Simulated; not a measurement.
# N8, a composed functional: a self-consistent calculation at fixed positions

Program: an electronic-structure code (development build), plane waves with its own PAW datasets. The cell is strained, with displaced atoms. It was generated, and needn't be a real material.

## Input

Lengths are in Å, energies in eV and positions fractional. Keys for the starting density, mixing and convergence are left out.

```yaml
crystal:
  lattice:
    - [5.65485666, -0.01694993, 0.01980487]
    - [-0.01694993, 5.70843309, -0.22069425]
    - [0.01980487, -0.22069425, 5.71205365]
  atoms:
    - { symbol: "N", position: [0.03759063, 0.04952112, 0.05467128] }
    - { symbol: "N", position: [0.45928568, 0.94169031, 0.55395541] }
    - { symbol: "N", position: [0.56159977, 0.44567003, 0.97132302] }
    - { symbol: "N", position: [0.95559239, 0.54759038, 0.42300092] }
    - { symbol: "N", position: [0.93951213, 0.95311686, 0.92589406] }
    - { symbol: "N", position: [0.54782011, 0.05189358, 0.44914438] }
    - { symbol: "N", position: [0.45435556, 0.5623157, 0.04508868] }
    - { symbol: "N", position: [0.03690697, 0.44016961, 0.55416941] }
kpoints:
  mp_grid: { grid: [2, 2, 2], shift: [0, 0, 0] }
magnetization:
  spin_polarized: false
scf:
  occupations: { method: fermi_dirac }
hamiltonian:
  pseudopotentials: { kind: paw }
  xc: { preset: r2scan0, exx: 0.189 }
basis:
  ecutwfc: 500
```

## Result

The hybrid ran on the mesh above. Its free energy and density were then corrected to a 3×3×3 mesh, by adding the change that an r2SCAN run showed between the two meshes.

- Free energy: -3075.0262 eV per cell, -384.3783 eV per atom (its zero depends on the PAW datasets)
- Valence electrons: 40
- k-points at the start of the run: 8
- Spin: not polarised

Electrons near each atom are the smooth valence density's integral over a sphere (radii in Å: N 1.02). The spheres may overlap, only waves up to 11 Å⁻¹ are summed, and the values aren't ionic charges.

| Atom | Electrons |
|---|---|
| N 1 | 5.75 |
| N 2 | 5.82 |
| N 3 | 6.05 |
| N 4 | 5.50 |
| N 5 | 5.75 |
| N 6 | 5.82 |
| N 7 | 6.05 |
| N 8 | 5.49 |

Long-wave Fourier components of the smooth valence density, as its integral over the cell times exp(-iG·r), in electrons:

| h k l | d, Å | Re | Im |
|---|---|---|---|
| 0 0 1 | 5.699 | 0.31 | -0.45 |
| 0 1 0 | 5.696 | 0.19 | -0.01 |
| 1 0 0 | 5.655 | 0.11 | 1.40 |
| 0 1 -1 | 4.194 | -0.42 | -1.13 |
| 1 0 1 | 4.027 | -0.22 | 0.74 |
| 1 -1 0 | 4.024 | -0.57 | 0.91 |
| 1 1 0 | 4.002 | 0.15 | -0.66 |
| 1 0 -1 | 4.001 | -0.08 | 0.36 |
| 0 1 1 | 3.882 | -0.66 | 1.54 |
| 1 -1 1 | 3.383 | 22.9 | 0.30 |
| 1 1 -1 | 3.354 | 24.0 | -0.18 |
| 1 1 1 | 3.201 | 23.0 | 0.36 |
| 1 -1 -1 | 3.199 | 23.5 | -0.57 |
| 0 0 2 | 2.850 | 18.7 | 0.42 |

This state isn't known to be the ground state.
